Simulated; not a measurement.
# Au3La3In3, LDA: a self-consistent calculation at fixed positions

Program: an electronic-structure code (development build), plane waves with its own PAW datasets. The cell is a known structure type with other elements put in, at an estimated volume. It was generated, and needn't be a real material.

## Input

Lengths are in Å, energies in eV and positions fractional. Keys for the starting density, mixing and convergence are left out.

```yaml
crystal:
  lattice:
    - [7.733301, 0.0, 0.0]
    - [-3.86665, 6.697239, 0.0]
    - [0.0, 0.0, 4.213142]
  atoms:
    - { symbol: Au, position: [0.3333, 0.6667, 0.0] }
    - { symbol: Au, position: [0.6667, 0.3333, 0.0] }
    - { symbol: Au, position: [0.0, 0.0, 0.5] }
    - { symbol: La, position: [0.585, 0.0, 0.5] }
    - { symbol: La, position: [0.415, 0.415, 0.5] }
    - { symbol: La, position: [0.0, 0.585, 0.5] }
    - { symbol: In, position: [0.245, 0.0, 0.0] }
    - { symbol: In, position: [0.755, 0.755, 0.0] }
    - { symbol: In, position: [0.0, 0.245, 0.0] }
kpoints:
  mp_grid: { grid: [3, 3, 4], shift: [0.0, 0.0, 0.5] }
magnetization:
  spin_polarized: false
scf:
  occupations: { method: fermi_dirac, width: 0.0275 }
  lower_state_search: "off"
hamiltonian:
  pseudopotentials: { kind: paw }
  xc: lda
basis:
  ecutwfc: 420
```

## Result

- Free energy: -73202.0331 eV per cell, -8133.5592 eV per atom (its zero depends on the PAW datasets)
- Energy extrapolated to zero smearing: -73202.0301 eV per cell
- Valence electrons: 129
- k-points at the start of the run: 8
- Spin: not polarised

Electrons near each atom are the smooth valence density's integral over a sphere (radii in Å: Au 1.40, La 1.40, In 1.40). The spheres may overlap, only waves up to 11 Å⁻¹ are summed, and the values aren't ionic charges.

| Atom | Electrons |
|---|---|
| Au 1 | 17.94 |
| Au 2 | 17.94 |
| Au 3 | 17.98 |
| La 4 | 8.23 |
| La 5 | 8.23 |
| La 6 | 8.23 |
| In 7 | 11.58 |
| In 8 | 11.58 |
| In 9 | 11.58 |

Long-wave Fourier components of the smooth valence density, as its integral over the cell times exp(-iG·r), in electrons:

| h k l | d, Å | Re | Im |
|---|---|---|---|
| 0 1 0 | 6.697 | 5.91 | 0.00 |
| 1 0 0 | 6.697 | 5.91 | 0.00 |
| 1 -1 0 | 6.697 | 5.89 | 0.00 |
| 0 0 1 | 4.213 | 24.8 | 0.00 |
| 1 1 0 | 3.867 | 26.5 | -6.90 |
| 1 -2 0 | 3.867 | 26.5 | -6.90 |
| 2 -1 0 | 3.867 | 26.5 | 6.90 |
| 0 1 1 | 3.566 | -13.9 | 0.00 |
| 0 1 -1 | 3.566 | -13.9 | 0.00 |
| 1 0 1 | 3.566 | -13.9 | 0.00 |
| 1 0 -1 | 3.566 | -13.9 | 0.00 |
| 1 -1 1 | 3.566 | -13.9 | 0.00 |
| 1 -1 -1 | 3.566 | -13.9 | 0.00 |
| 0 2 0 | 3.349 | 0.99 | 0.00 |

This state isn't known to be the ground state.
